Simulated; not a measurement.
# Sr2ErCs, r2SCAN +U: a self-consistent calculation at fixed positions

Program: an electronic-structure code (development build), plane waves with its own PAW datasets. The cell is a known structure type with other elements put in, then strained and with its atoms displaced. It was generated, and needn't be a real material.

## Input

Lengths are in Å, energies in eV and positions fractional. Keys for the starting density, mixing and convergence are left out.

```yaml
crystal:
  lattice:
    - [4.260077, 0.061602, 0.020263]
    - [-2.07669, 3.807298, 0.002518]
    - [0.002768, -2.531096, 8.251332]
  atoms:
    - { symbol: Sr, position: [0.250374, 0.49716, 0.688853] }
    - { symbol: Sr, position: [0.762496, 0.530304, 0.314188] }
    - { symbol: Er, position: [0.533294, 0.023909, 0.505495], spin: 3.0 }
    - { symbol: Cs, position: [0.005111, 0.012467, 0.005711] }
kpoints:
  mp_grid: { grid: [5, 5, 2], shift: [0.0, 0.5, 0.0] }
magnetization:
  spin_polarized: true
scf:
  occupations: { method: fermi_dirac }
hamiltonian:
  pseudopotentials: { kind: paw }
  xc: r2scan
  hubbard:
    projectors: all-electron-ortho-atomic
    sites: [{ species: Er, l: f, u_eff: 5.91 }]
basis:
  ecutwfc: 500
```

## Result

- Free energy: -24890.8637 eV per cell, -6222.7159 eV per atom (its zero depends on the PAW datasets)
- Energy extrapolated to zero smearing: -24890.8237 eV per cell
- Valence electrons: 51
- k-points at the start of the run: 26
- Spin: collinear
- Total spin moment of the cell: about 3.1 μB

Electrons near each atom are the smooth valence density's integral over a sphere (radii in Å: Sr 1.40, Er 1.40, Cs 1.40). The spheres may overlap, only waves up to 11 Å⁻¹ are summed, and the values aren't ionic charges. The spin moments are the program's own, from other spheres that don't overlap.

| Atom | Electrons | Spin moment, μB |
|---|---|---|
| Sr 1 | 8.25 | 0.01 |
| Sr 2 | 8.24 | 0.01 |
| Er 3 | 20.08 | 3.14 |
| Cs 4 | 6.73 | -0.03 |

Eigenvalues of the Hubbard occupation matrices (spin up; spin down):

- Er 3 4f: 1.00 1.00 1.00 1.00 1.00 1.00 1.00; 0.00 0.00 0.01 1.00 1.00 1.00 1.00

Long-wave Fourier components of the smooth valence density, as its integral over the cell times exp(-iG·r), in electrons:

| h k l | d, Å | Re | Im |
|---|---|---|---|
| 0 0 1 | 8.259 | -19.8 | 0.50 |
| 0 0 2 | 4.130 | 12.8 | -1.33 |
| 0 1 -1 | 3.788 | -8.71 | 1.45 |
| 1 0 0 | 3.733 | -11.2 | 3.23 |
| 0 1 0 | 3.672 | 8.88 | -1.77 |
| 1 -1 0 | 3.637 | -11.2 | 1.17 |
| 1 0 -1 | 3.595 | 9.39 | -2.44 |
| 1 -1 1 | 3.532 | 9.38 | -1.81 |
| 0 1 -2 | 3.252 | 25.8 | -1.75 |
| 1 0 1 | 3.236 | 26.6 | -4.27 |
| 1 -1 -1 | 3.157 | 26.3 | 0.37 |
| 0 1 1 | 3.043 | -6.58 | 1.86 |
| 1 0 -2 | 2.984 | -4.85 | 1.96 |
| 1 -1 2 | 2.961 | -5.08 | 1.89 |

This state isn't known to be the ground state. An open f shell has many self-consistent states, and a run often ends in a higher one.
